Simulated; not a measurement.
# CsF6Sb, r2SCAN: a self-consistent calculation at fixed positions

Program: an electronic-structure code (development build), plane waves with its own PAW datasets. The cell is a known structure type with other elements put in, then strained and with its atoms displaced. It was generated, and needn't be a real material.

## Input

Lengths are in Å, energies in eV and positions fractional. Keys for the starting density, mixing and convergence are left out.

```yaml
crystal:
  lattice:
    - [4.072272, 2.361431, 2.793306]
    - [-3.968916, 2.198458, 2.779989]
    - [-0.089461, -4.560894, 2.787473]
  atoms:
    - { symbol: Cs, position: [0.496902, 0.504259, 0.478971] }
    - { symbol: F, position: [0.723919, 0.783248, 0.128007] }
    - { symbol: F, position: [0.108132, 0.722252, 0.779545] }
    - { symbol: F, position: [0.794851, 0.102685, 0.713674] }
    - { symbol: F, position: [0.275099, 0.227014, 0.902672] }
    - { symbol: F, position: [0.895918, 0.2868, 0.211655] }
    - { symbol: F, position: [0.213711, 0.899215, 0.290053] }
    - { symbol: Sb, position: [0.006888, 0.00636, 0.974579] }
kpoints:
  mp_grid: { grid: [4, 4, 4], shift: [0.0, 0.5, 0.0] }
magnetization:
  spin_polarized: false
scf:
  occupations: { method: gaussian, width: 0.281 }
  lower_state_search: "off"
hamiltonian:
  pseudopotentials: { kind: paw }
  xc: r2scan
basis:
  ecutwfc: 500
```

## Result

- Free energy: -17047.3374 eV per cell, -2130.9172 eV per atom (its zero depends on the PAW datasets)
- Energy extrapolated to zero smearing: -17047.3374 eV per cell
- Valence electrons: 66
- k-points at the start of the run: 32
- Spin: not polarised

Electrons near each atom are the smooth valence density's integral over a sphere (radii in Å: Cs 1.40, F 0.96, Sb 1.40). The spheres may overlap, only waves up to 11 Å⁻¹ are summed, and the values aren't ionic charges.

| Atom | Electrons |
|---|---|
| Cs 1 | 6.69 |
| F 2 | 6.67 |
| F 3 | 6.72 |
| F 4 | 6.77 |
| F 5 | 6.76 |
| F 6 | 6.68 |
| F 7 | 6.68 |
| Sb 8 | 13.67 |

Long-wave Fourier components of the smooth valence density, as its integral over the cell times exp(-iG·r), in electrons:

| h k l | d, Å | Re | Im |
|---|---|---|---|
| 1 0 0 | 5.399 | 17.3 | -0.83 |
| 0 0 1 | 5.293 | 15.2 | 0.06 |
| 0 1 0 | 5.271 | 15.9 | -0.33 |
| 1 0 -1 | 4.036 | 10.9 | -3.40 |
| 1 -1 0 | 4.018 | 12.6 | 0.54 |
| 0 1 -1 | 3.897 | 10.0 | -3.73 |
| 0 1 1 | 3.592 | 15.5 | 0.31 |
| 1 0 1 | 3.567 | 17.0 | 1.74 |
| 1 1 0 | 3.566 | 16.3 | -1.04 |
| 1 -1 -1 | 3.247 | 13.3 | -0.43 |
| 1 1 -1 | 3.164 | 12.3 | -3.17 |
| 1 -1 1 | 3.156 | 12.1 | 0.74 |
| 1 1 1 | 2.787 | -18.7 | 1.76 |
| 2 0 0 | 2.700 | -6.05 | -0.23 |

This state isn't known to be the ground state.
